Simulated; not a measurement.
# Ho2Cu2As4, r2SCAN: a self-consistent calculation at fixed positions

Program: an electronic-structure code (development build), plane waves with its own PAW datasets. The cell matches entry 1536168 of the Crystallography Open Database, at 1.038 times its volume per atom.

## Input

Lengths are in Å, energies in eV and positions fractional. Keys for the starting density, mixing and convergence are left out.

```yaml
crystal:
  lattice:
    - [3.91596528, 0.0, 0.0]
    - [0.0, 3.91596528, 0.0]
    - [0.0, 0.0, 9.92557486]
  atoms:
    - { symbol: Ho, position: [0.25, 0.25, 0.23713], spin: 4.0 }
    - { symbol: Ho, position: [0.75, 0.75, 0.76287], spin: 4.0 }
    - { symbol: Cu, position: [0.75, 0.25, 0.5], spin: 1.0 }
    - { symbol: Cu, position: [0.25, 0.75, 0.5], spin: 1.0 }
    - { symbol: As, position: [0.75, 0.25, 0.0] }
    - { symbol: As, position: [0.25, 0.75, 0.0] }
    - { symbol: As, position: [0.75, 0.75, 0.33768] }
    - { symbol: As, position: [0.25, 0.25, 0.66232] }
kpoints:
  mp_grid: { grid: [5, 5, 2], shift: [0.0, 0.0, 0.5] }
magnetization:
  spin_polarized: true
scf:
  occupations: { method: fermi_dirac, width: 0.0371 }
hamiltonian:
  pseudopotentials: { kind: paw }
  xc: r2scan
basis:
  ecutwfc: 500
```

## Result

- Free energy: -55391.9698 eV per cell, -6923.9962 eV per atom (its zero depends on the PAW datasets)
- Energy extrapolated to zero smearing: -55391.9649 eV per cell
- Valence electrons: 140
- k-points at the start of the run: 25 (the crystal's symmetry wasn't imposed)
- Spin: collinear
- Total spin moment of the cell: about 7.8 μB

Electrons near each atom are the smooth valence density's integral over a sphere (radii in Å: Ho 1.40, Cu 1.40, As 1.40). The spheres may overlap, only waves up to 11 Å⁻¹ are summed, and the values aren't ionic charges. The spin moments are the program's own, from other spheres that don't overlap.

| Atom | Electrons | Spin moment, μB |
|---|---|---|
| Ho 1 | 18.76 | 3.93 |
| Ho 2 | 18.76 | 3.93 |
| Cu 3 | 18.63 | -0.01 |
| Cu 4 | 18.63 | -0.01 |
| As 5 | 14.03 | 0.00 |
| As 6 | 14.03 | 0.00 |
| As 7 | 14.35 | -0.02 |
| As 8 | 14.35 | -0.02 |

Long-wave Fourier components of the smooth valence density, as the integral over the cell of the density times exp(-iG·r), in electrons:

| h k l | d, Å | Re | Im |
|---|---|---|---|
| 0 0 1 | 9.926 | -20.0 | 0.00 |
| 0 0 2 | 4.963 | 13.9 | 0.00 |
| 0 1 1 | 3.643 | -10.7 | 0.00 |
| 0 1 -1 | 3.643 | 10.7 | 0.00 |
| 1 0 1 | 3.643 | -10.7 | 0.00 |
| 1 0 -1 | 3.643 | 10.7 | 0.00 |
| 0 0 3 | 3.308 | 5.33 | 0.00 |
| 0 1 2 | 3.074 | -22.7 | 0.00 |
| 0 1 -2 | 3.074 | 22.7 | 0.00 |
| 1 0 2 | 3.074 | -22.7 | 0.00 |
| 1 0 -2 | 3.074 | 22.7 | 0.00 |
| 1 1 0 | 2.769 | 2.86 | 0.00 |
| 1 -1 0 | 2.769 | -2.86 | 0.00 |
| 1 1 1 | 2.667 | -1.27 | 0.00 |

This state isn't known to be the ground state. An open f shell has many self-consistent states, and a run often ends in a higher one.
